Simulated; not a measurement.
# Ge2ThRu2, PBE with spin-orbit coupling: a self-consistent calculation at fixed positions

Program: an electronic-structure code (development build), plane waves with its own PAW datasets. The cell matches entry 1539361 of the Crystallography Open Database, at 1.027 times its volume per atom.

## Input

Lengths are in Å, energies in eV and positions fractional. Keys for the starting density, mixing and convergence are left out.

```yaml
crystal:
  lattice:
    - [0.0, 4.301563, 0.0]
    - [4.301563, 0.0, 0.0]
    - [2.150781, 2.150781, -5.014791]
  atoms:
    - { symbol: Ge, position: [0.375, 0.375, 0.25] }
    - { symbol: Ge, position: [0.625, 0.625, 0.75] }
    - { symbol: Th, position: [0.0, 0.0, 0.0] }
    - { symbol: Ru, position: [0.75, 0.25, 0.5], spin: 2, spin_axis: [0.36671, 0.36671, -0.85502] }
    - { symbol: Ru, position: [0.25, 0.75, 0.5], spin: 2, spin_axis: [0.36671, 0.36671, -0.85502] }
kpoints:
  mp_grid: { grid: [5, 5, 4], shift: [0.0, 0.0, 0.0] }
magnetization:
  noncollinear: true
  spin_orbit: true
scf:
  occupations: { method: gaussian, width: 0.0257 }
hamiltonian:
  pseudopotentials: { kind: paw_fr }
  xc: pbe
basis:
  ecutwfc: 420
```

## Result

- Free energy: -33660.9859 eV per cell, -6732.1972 eV per atom (its zero depends on the PAW datasets)
- Energy extrapolated to zero smearing: -33660.9855 eV per cell
- Valence electrons: 72
- k-points at the start of the run: 33
- Spin: spinor wavefunctions, with every site's spin moment under 0.01 μB

Electrons near each atom are the smooth valence density's integral over a sphere (radii in Å: Ge 1.40, Th 1.40, Ru 1.40). The spheres may overlap, only waves up to 11 Å⁻¹ are summed, and the values aren't ionic charges.

| Atom | Electrons |
|---|---|
| Ge 1 | 13.43 |
| Ge 2 | 13.43 |
| Th 3 | 8.45 |
| Ru 4 | 15.32 |
| Ru 5 | 15.32 |

Long-wave Fourier components of the smooth valence density, as its integral over the cell times exp(-iG·r), in electrons:

| h k l | d, Å | Re | Im |
|---|---|---|---|
| 0 0 1 | 5.015 | -18.8 | 0.00 |
| 0 1 0 | 3.953 | -9.68 | 0.00 |
| 1 0 0 | 3.953 | -9.68 | 0.00 |
| 0 1 1 | 3.953 | -9.67 | 0.00 |
| 1 0 1 | 3.953 | -9.67 | 0.00 |
| 1 -1 0 | 3.042 | 3.75 | 0.00 |
| 1 1 1 | 3.042 | 3.76 | 0.00 |
| 0 1 -1 | 2.640 | 15.4 | 0.00 |
| 1 0 -1 | 2.640 | 15.4 | 0.00 |
| 0 1 2 | 2.640 | 15.5 | 0.00 |
| 1 0 2 | 2.640 | 15.5 | 0.00 |
| 1 1 0 | 2.601 | 19.3 | 0.00 |
| 1 -1 1 | 2.601 | 19.3 | 0.00 |
| 1 -1 -1 | 2.601 | 19.3 | 0.00 |

This state isn't known to be the ground state.
